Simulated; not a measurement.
# Ba3ReNb2O9, a composed functional: a self-consistent calculation at fixed positions

Program: an electronic-structure code (development build), plane waves with its own PAW datasets. The cell is a slab in vacuum. It was generated, and needn't be a real material.

## Input

Lengths are in Å, energies in eV and positions fractional. Keys for the starting density, mixing and convergence are left out.

```yaml
crystal:
  lattice:
    - [5.93269, 0.0, 0.0]
    - [-0.002, 7.284826, 0.0]
    - [0.0, 0.0, 16.597219]
  atoms:
    - { symbol: Ba, position: [0.043012, 0.340461, 0.174117] }
    - { symbol: Ba, position: [0.537435, 0.661542, 0.075187] }
    - { symbol: Ba, position: [0.530132, 0.994218, 0.282191] }
    - { symbol: Re, position: [0.534458, 0.486479, 0.272594] }
    - { symbol: Nb, position: [0.037052, 0.824751, 0.175979] }
    - { symbol: Nb, position: [0.539769, 0.186017, 0.081389] }
    - { symbol: O, position: [0.053715, 0.989639, 0.283076] }
    - { symbol: O, position: [0.788419, 0.998959, 0.129241] }
    - { symbol: O, position: [0.30344, 0.994809, 0.131768] }
    - { symbol: O, position: [0.035979, 0.67447, 0.081058] }
    - { symbol: O, position: [0.290544, 0.684462, 0.231508] }
    - { symbol: O, position: [0.805031, 0.68049, 0.227814] }
    - { symbol: O, position: [0.303097, 0.342493, 0.024256] }
    - { symbol: O, position: [0.529998, 0.317723, 0.16917] }
    - { symbol: O, position: [0.785145, 0.327636, 0.024606] }
kpoints:
  mp_grid: { grid: [3, 3, 1], shift: [0.0, 0.0, 0.0] }
magnetization:
  spin_polarized: false
scf:
  occupations: { method: fermi_dirac }
  lower_state_search: "off"
hamiltonian:
  pseudopotentials: { kind: paw }
  xc: { exchange: slater, correlation: pbe }
basis:
  ecutwfc: 420
```

## Result

- Free energy: -41387.3300 eV per cell, -2759.1553 eV per atom (its zero depends on the PAW datasets)
- Energy extrapolated to zero smearing: -41387.1042 eV per cell
- Valence electrons: 125
- k-points at the start of the run: 5
- Spin: not polarised

Electrons near each atom are the smooth valence density's integral over a sphere (radii in Å: Ba 1.40, Re 1.40, Nb 1.40, O 0.95). The spheres may overlap, only waves up to 11 Å⁻¹ are summed, and the values aren't ionic charges.

| Atom | Electrons |
|---|---|
| Ba 1 | 7.32 |
| Ba 2 | 7.31 |
| Ba 3 | 7.32 |
| Re 4 | 13.28 |
| Nb 5 | 11.87 |
| Nb 6 | 12.07 |
| O 7 | 5.45 |
| O 8 | 5.57 |
| O 9 | 5.57 |
| O 10 | 5.55 |
| O 11 | 5.55 |
| O 12 | 5.57 |
| O 13 | 5.44 |
| O 14 | 5.76 |
| O 15 | 5.45 |

Long-wave Fourier components of the smooth valence density, as its integral over the cell times exp(-iG·r), in electrons:

| h k l | d, Å | Re | Im |
|---|---|---|---|
| 0 0 1 | 16.597 | 54.1 | -90.4 |
| 0 0 2 | 8.299 | -28.0 | -51.6 |
| 0 1 0 | 7.285 | -2.68 | -0.31 |
| 0 1 1 | 6.671 | 5.01 | -9.09 |
| 0 1 -1 | 6.671 | -10.2 | -7.09 |
| 1 0 0 | 5.933 | -13.9 | 1.85 |
| 1 0 1 | 5.587 | -3.27 | 9.63 |
| 1 0 -1 | 5.587 | -4.12 | -7.02 |
| 0 0 3 | 5.532 | -11.4 | 0.08 |
| 0 1 2 | 5.475 | -3.37 | -20.9 |
| 0 1 -2 | 5.475 | -2.06 | -13.3 |
| 1 0 2 | 4.826 | -0.78 | -0.41 |
| 1 0 -2 | 4.826 | -0.77 | 4.12 |
| 1 -1 0 | 4.601 | 5.93 | -20.6 |

This state isn't known to be the ground state.
